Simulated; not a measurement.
# Lu2Mn2Y, r2SCAN with spin-orbit coupling: a self-consistent calculation at fixed positions

Program: an electronic-structure code (development build), plane waves with its own PAW datasets. The cell is a known structure type with other elements put in, at an estimated volume. It was generated, and needn't be a real material.

## Input

Lengths are in Å, energies in eV and positions fractional. Keys for the starting density, mixing and convergence are left out.

```yaml
crystal:
  lattice:
    - [0.0, 4.221077, 0.0]
    - [4.221077, 0.0, 0.0]
    - [2.110538, 2.110538, -5.624337]
  atoms:
    - { symbol: Lu, position: [0.375, 0.375, 0.25] }
    - { symbol: Lu, position: [0.625, 0.625, 0.75] }
    - { symbol: Mn, position: [0.75, 0.25, 0.5] }
    - { symbol: Mn, position: [0.25, 0.75, 0.5] }
    - { symbol: "Y", position: [0.0, 0.0, 0.0] }
kpoints:
  mp_grid: { grid: [5, 5, 3], shift: [0.5, 0.5, 0.0] }
magnetization:
  noncollinear: true
  spin_orbit: true
scf:
  occupations: { method: fermi_dirac }
hamiltonian:
  pseudopotentials: { kind: paw_fr }
  xc: r2scan
basis:
  ecutwfc: 500
```

## Result

- Free energy: -41093.4781 eV per cell, -8218.6956 eV per atom (its zero depends on the PAW datasets)
- Energy extrapolated to zero smearing: -41093.3496 eV per cell
- Valence electrons: 91
- k-points at the start of the run: 24
- Spin: spinor wavefunctions, with every site's spin moment under 0.01 μB

Electrons near each atom are the smooth valence density's integral over a sphere (radii in Å: Lu 1.40, Mn 1.40, Y 1.40). The spheres may overlap, only waves up to 11 Å⁻¹ are summed, and the values aren't ionic charges.

| Atom | Electrons |
|---|---|
| Lu 1 | 23.42 |
| Lu 2 | 23.42 |
| Mn 3 | 14.69 |
| Mn 4 | 14.69 |
| Y 5 | 8.82 |

Long-wave Fourier components of the smooth valence density, as its integral over the cell times exp(-iG·r), in electrons:

| h k l | d, Å | Re | Im |
|---|---|---|---|
| 0 0 1 | 5.624 | -18.4 | 0.00 |
| 0 1 0 | 3.952 | -21.1 | 0.00 |
| 1 0 0 | 3.952 | -21.1 | 0.00 |
| 0 1 1 | 3.952 | -21.1 | 0.00 |
| 1 0 1 | 3.952 | -21.1 | 0.00 |
| 1 -1 0 | 2.985 | 18.6 | 0.00 |
| 1 1 1 | 2.985 | 18.6 | 0.00 |
| 0 0 2 | 2.812 | -8.36 | 0.00 |
| 0 1 2 | 2.803 | 28.1 | 0.00 |
| 0 1 -1 | 2.803 | 28.1 | 0.00 |
| 1 0 2 | 2.803 | 28.1 | 0.00 |
| 1 0 -1 | 2.803 | 28.1 | 0.00 |
| 1 1 0 | 2.636 | 23.4 | 0.00 |
| 1 1 2 | 2.636 | 23.4 | 0.00 |

A later search on this cell and these settings reached a lower state, so the state above isn't the ground state.
